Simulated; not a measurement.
# Sm2Hg2, PBE: a self-consistent calculation at fixed positions

Program: an electronic-structure code (development build), plane waves with its own PAW datasets. The cell is a known structure type with other elements put in, at an estimated volume. It was generated, and needn't be a real material.

## Input

Lengths are in Å, energies in eV and positions fractional. Keys for the starting density, mixing and convergence are left out.

```yaml
crystal:
  lattice:
    - [3.87839, 0.0, 0.0]
    - [0.0, 7.75678, 0.0]
    - [0.0, 0.0, 3.87839]
  atoms:
    - { symbol: Sm, position: [0.5, 0.25, 0.5], spin: 4.01, spin_axis: [0.0, 0.0, 1.0] }
    - { symbol: Hg, position: [0.0, 0.0, 0.0] }
    - { symbol: Sm, position: [0.5, 0.75, 0.5], spin: 4.01, spin_axis: [1.0, 0.0, 0.0] }
    - { symbol: Hg, position: [0.0, 0.5, 0.0] }
kpoints:
  mp_grid: { grid: [5, 3, 5], shift: [0.5, 0.0, 0.5] }
magnetization:
  noncollinear: true
  spin_orbit: false
scf:
  occupations: { method: gaussian, width: 0.0696 }
hamiltonian:
  pseudopotentials: { kind: paw }
  xc: pbe
basis:
  ecutwfc: 420
```

## Result

The moments were held by a constraint that the input above leaves out: spin_locking {"lock_directions": true}.

- Free energy: -44118.1431 eV per cell, -11029.5358 eV per atom (its zero depends on the PAW datasets)
- Energy extrapolated to zero smearing: -44118.1149 eV per cell
- Valence electrons: 72
- k-points at the start of the run: 12
- Spin: spinor wavefunctions
- Total spin moment of the cell: about (5.9, 0.0, 5.9) μB

Electrons near each atom are the smooth valence density's integral over a sphere (radii in Å: Sm 1.40, Hg 1.40). The spheres may overlap, only waves up to 11 Å⁻¹ are summed, and the values aren't ionic charges. The spin moments are the program's own, under a smooth weight round each atom that overlaps its neighbours', so an atom can show some of a neighbour's spin and they needn't add up to the total.

| Atom | Electrons | Spin moment (x, y, z), μB |
|---|---|---|
| Sm 1 | 13.71 | 0.01, 0.00, 5.37 |
| Hg 2 | 18.62 | 0.01, 0.00, 0.01 |
| Sm 3 | 13.71 | 5.37, 0.00, 0.01 |
| Hg 4 | 18.62 | 0.01, 0.00, 0.01 |

Long-wave Fourier components of the smooth valence density, as its integral over the cell times exp(-iG·r), in electrons:

| h k l | d, Å | Re | Im |
|---|---|---|---|
| 0 0 1 | 3.878 | 8.45 | 0.00 |
| 0 2 0 | 3.878 | 8.45 | 0.00 |
| 1 0 0 | 3.878 | 8.45 | 0.00 |
| 0 2 1 | 2.742 | 39.0 | 0.00 |
| 0 2 -1 | 2.742 | 39.0 | 0.00 |
| 1 0 1 | 2.742 | 39.0 | 0.00 |
| 1 0 -1 | 2.742 | 39.0 | 0.00 |
| 1 2 0 | 2.742 | 39.0 | 0.00 |
| 1 -2 0 | 2.742 | 39.0 | 0.00 |
| 1 2 1 | 2.239 | 5.51 | 0.00 |
| 1 2 -1 | 2.239 | 5.51 | 0.00 |
| 1 -2 1 | 2.239 | 5.51 | 0.00 |
| 1 -2 -1 | 2.239 | 5.51 | 0.00 |
| 0 0 2 | 1.939 | 24.5 | 0.00 |

An open f shell has many self-consistent states, and a run often ends in a higher one.
